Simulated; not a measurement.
# Hg2Cs4Se4, PBE: a self-consistent calculation at fixed positions

Program: an electronic-structure code (development build), plane waves with its own PAW datasets. The cell matches entry 4349600 of the Crystallography Open Database, at 0.986 times its volume per atom.

## Input

Lengths are in Å, energies in eV and positions fractional. Keys for the starting density, mixing and convergence are left out.

```yaml
crystal:
  lattice:
    - [8.146408, 0.0, 0.0]
    - [0.0, 10.281619, 0.0]
    - [0.0, 0.0, 4.689044]
  atoms:
    - { symbol: Hg, position: [0.5, 0.5, 0.0] }
    - { symbol: Hg, position: [0.0, 0.0, 0.0] }
    - { symbol: Cs, position: [0.39222, 0.83311, 0.5] }
    - { symbol: Cs, position: [0.60778, 0.16689, 0.5] }
    - { symbol: Cs, position: [0.89222, 0.66689, 0.5] }
    - { symbol: Cs, position: [0.10778, 0.33311, 0.5] }
    - { symbol: Se, position: [0.23025, 0.59445, 0.0] }
    - { symbol: Se, position: [0.76975, 0.40555, 0.0] }
    - { symbol: Se, position: [0.73025, 0.90555, 0.0] }
    - { symbol: Se, position: [0.26975, 0.09445, 0.0] }
kpoints:
  mp_grid: { grid: [3, 2, 4], shift: [0.0, 0.5, 0.5] }
magnetization:
  spin_polarized: false
scf:
  occupations: { method: fermi_dirac, width: 0.1204 }
  lower_state_search: "off"
hamiltonian:
  pseudopotentials: { kind: paw }
  xc: pbe
basis:
  ecutwfc: 420
```

## Result

- Free energy: -72195.0298 eV per cell, -7219.5030 eV per atom (its zero depends on the PAW datasets)
- Energy extrapolated to zero smearing: -72195.0297 eV per cell
- Valence electrons: 140
- k-points at the start of the run: 4
- Spin: not polarised

Electrons near each atom are the smooth valence density's integral over a sphere (radii in Å: Hg 1.40, Cs 1.40, Se 1.40). The spheres may overlap, only waves up to 11 Å⁻¹ are summed, and the values aren't ionic charges.

| Atom | Electrons |
|---|---|
| Hg 1 | 18.71 |
| Hg 2 | 18.71 |
| Cs 3 | 6.71 |
| Cs 4 | 6.71 |
| Cs 5 | 6.71 |
| Cs 6 | 6.71 |
| Se 7 | 15.06 |
| Se 8 | 15.06 |
| Se 9 | 15.06 |
| Se 10 | 15.06 |

Long-wave Fourier components of the smooth valence density, as its integral over the cell times exp(-iG·r), in electrons:

| h k l | d, Å | Re | Im |
|---|---|---|---|
| 1 1 0 | 6.385 | 18.8 | 0.00 |
| 1 -1 0 | 6.385 | 18.8 | 0.00 |
| 0 2 0 | 5.141 | 42.6 | 0.00 |
| 0 0 1 | 4.689 | 64.8 | 0.00 |
| 1 2 0 | 4.348 | -37.8 | 0.00 |
| 1 -2 0 | 4.348 | 37.8 | 0.00 |
| 2 0 0 | 4.073 | -16.0 | 0.00 |
| 2 1 0 | 3.787 | -8.25 | 0.00 |
| 2 -1 0 | 3.787 | 8.25 | 0.00 |
| 1 1 1 | 3.779 | 30.9 | 0.00 |
| 1 1 -1 | 3.779 | 30.9 | 0.00 |
| 1 -1 1 | 3.779 | 30.9 | 0.00 |
| 1 -1 -1 | 3.779 | 30.9 | 0.00 |
| 0 2 1 | 3.464 | 53.2 | 0.00 |

This state isn't known to be the ground state.
